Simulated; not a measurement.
# LiSi2Rh2, PBE: a self-consistent calculation at fixed positions

Program: an electronic-structure code (development build), plane waves with its own PAW datasets. The cell is disordered. It was generated, and needn't be a real material.

## Input

Lengths are in Å, energies in eV and positions fractional. Keys for the starting density, mixing and convergence are left out.

```yaml
crystal:
  lattice:
    - [4.005352, -1.134851, 0.385795]
    - [-0.050552, 4.192882, 0.103611]
    - [-0.467098, 0.124576, 3.891538]
  atoms:
    - { symbol: Li, position: [0.371055, 0.599386, 0.039167] }
    - { symbol: Si, position: [0.479853, 0.889119, 0.527195] }
    - { symbol: Si, position: [0.724733, 0.128944, 0.9886] }
    - { symbol: Rh, position: [0.149889, 0.248193, 0.57132] }
    - { symbol: Rh, position: [0.903713, 0.69095, 0.327225] }
kpoints:
  mp_grid: { grid: [5, 5, 5], shift: [0.0, 0.5, 0.5] }
magnetization:
  spin_polarized: false
scf:
  occupations: { method: gaussian, width: 0.0486 }
  lower_state_search: "off"
hamiltonian:
  pseudopotentials: { kind: paw }
  xc: pbe
basis:
  ecutwfc: 420
```

## Result

- Free energy: -14281.9688 eV per cell, -2856.3938 eV per atom (its zero depends on the PAW datasets)
- Energy extrapolated to zero smearing: -14281.9669 eV per cell
- Valence electrons: 45
- k-points at the start of the run: 63
- Spin: not polarised

Electrons near each atom are the smooth valence density's integral over a sphere (radii in Å: Li 1.40, Si 1.40, Rh 1.40). The spheres may overlap, only waves up to 11 Å⁻¹ are summed, and the values aren't ionic charges.

| Atom | Electrons |
|---|---|
| Li 1 | 3.85 |
| Si 2 | 4.13 |
| Si 3 | 3.76 |
| Rh 4 | 16.60 |
| Rh 5 | 16.62 |

Long-wave Fourier components of the smooth valence density, as its integral over the cell times exp(-iG·r), in electrons:

| h k l | d, Å | Re | Im |
|---|---|---|---|
| 0 1 0 | 4.021 | -3.51 | 0.34 |
| 1 0 0 | 4.012 | 14.5 | -3.04 |
| 0 0 1 | 3.914 | -15.4 | -5.83 |
| 1 -1 0 | 3.346 | 10.2 | -1.02 |
| 0 1 1 | 2.879 | 13.4 | 8.52 |
| 1 0 -1 | 2.824 | -18.1 | 9.04 |
| 1 0 1 | 2.780 | -1.49 | -0.28 |
| 0 1 -1 | 2.736 | -12.6 | 0.86 |
| 1 -1 -1 | 2.616 | 2.45 | -0.10 |
| 1 1 0 | 2.511 | -13.1 | -0.02 |
| 1 -1 1 | 2.476 | -16.8 | 2.17 |
| 1 1 1 | 2.135 | 15.3 | 4.93 |
| 1 1 -1 | 2.093 | 3.99 | 0.10 |
| 1 -2 0 | 2.040 | -10.2 | 5.33 |

This state isn't known to be the ground state.
